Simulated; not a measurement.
# CoO2H2, PBEsol with spin-orbit coupling: a self-consistent calculation at fixed positions

Program: an electronic-structure code (development build), plane waves with its own PAW datasets. The cell is strained, with displaced atoms. It was generated, and needn't be a real material.

## Input

Lengths are in Å, energies in eV and positions fractional. Keys for the starting density, mixing and convergence are left out.

```yaml
crystal:
  lattice:
    - [3.28548, 0.03883, -0.010651]
    - [-1.609112, 2.764838, -0.012093]
    - [-0.015555, -0.029375, 4.736941]
  atoms:
    - { symbol: Co, position: [0.993878, 0.001229, 0.996883], spin: 3, spin_axis: [-0.00328, -0.0062, 0.99998] }
    - { symbol: O, position: [0.313043, 0.65929, 0.213236] }
    - { symbol: O, position: [0.675956, 0.338743, 0.783195] }
    - { symbol: H, position: [0.341652, 0.65237, 0.429613] }
    - { symbol: H, position: [0.660134, 0.323655, 0.593565] }
kpoints:
  mp_grid: { grid: [6, 6, 4], shift: [0.5, 0.0, 0.5] }
magnetization:
  noncollinear: true
  spin_orbit: true
scf:
  occupations: { method: fermi_dirac }
hamiltonian:
  pseudopotentials: { kind: paw_fr }
  xc: pbesol
basis:
  ecutwfc: 420
```

## Result

- Free energy: -6244.8318 eV per cell, -1248.9664 eV per atom (its zero depends on the PAW datasets)
- Energy extrapolated to zero smearing: -6244.7627 eV per cell
- Valence electrons: 31
- k-points at the start of the run: 144
- Spin: spinor wavefunctions
- Total spin moment of the cell: about (0.1, 2.1, 2.1) μB

Electrons near each atom are the smooth valence density's integral over a sphere (radii in Å: Co 1.39, O 0.95, H 0.66). The spheres may overlap, only waves up to 11 Å⁻¹ are summed, and the values aren't ionic charges. The spin moments are the program's own, under a smooth weight round each atom that overlaps its neighbours', so an atom can show some of a neighbour's spin and they needn't add up to the total.

| Atom | Electrons | Spin moment (x, y, z), μB |
|---|---|---|
| Co 1 | 16.35 | 0.07, 1.83, 1.76 |
| O 2 | 5.76 | 0.01, 0.22, 0.21 |
| O 3 | 5.89 | 0.01, 0.22, 0.21 |
| H 4 | 0.90 | 0.00, 0.08, 0.07 |
| H 5 | 1.25 | 0.00, 0.09, 0.08 |

Long-wave Fourier components of the smooth valence density, as the integral over the cell of the density times exp(-iG·r), in electrons:

| h k l | d, Å | Re | Im |
|---|---|---|---|
| 0 0 1 | 4.737 | 15.8 | 0.41 |
| 1 0 0 | 2.859 | 8.04 | 0.38 |
| 1 -1 0 | 2.800 | 6.97 | 0.43 |
| 0 1 0 | 2.784 | 6.99 | -0.19 |
| 1 0 -1 | 2.461 | 18.0 | 0.41 |
| 1 0 1 | 2.435 | 3.68 | 0.29 |
| 0 1 -1 | 2.413 | 3.94 | -0.25 |
| 1 -1 1 | 2.411 | 16.9 | 0.82 |
| 1 -1 -1 | 2.409 | 3.93 | 0.20 |
| 0 1 1 | 2.387 | 16.9 | 0.21 |
| 0 0 2 | 2.368 | 4.38 | 0.22 |
| 1 0 -2 | 1.835 | 12.3 | -0.07 |
| 0 1 -2 | 1.815 | 9.76 | -0.34 |
| 1 0 2 | 1.813 | 9.06 | 0.62 |

This state isn't known to be the ground state.
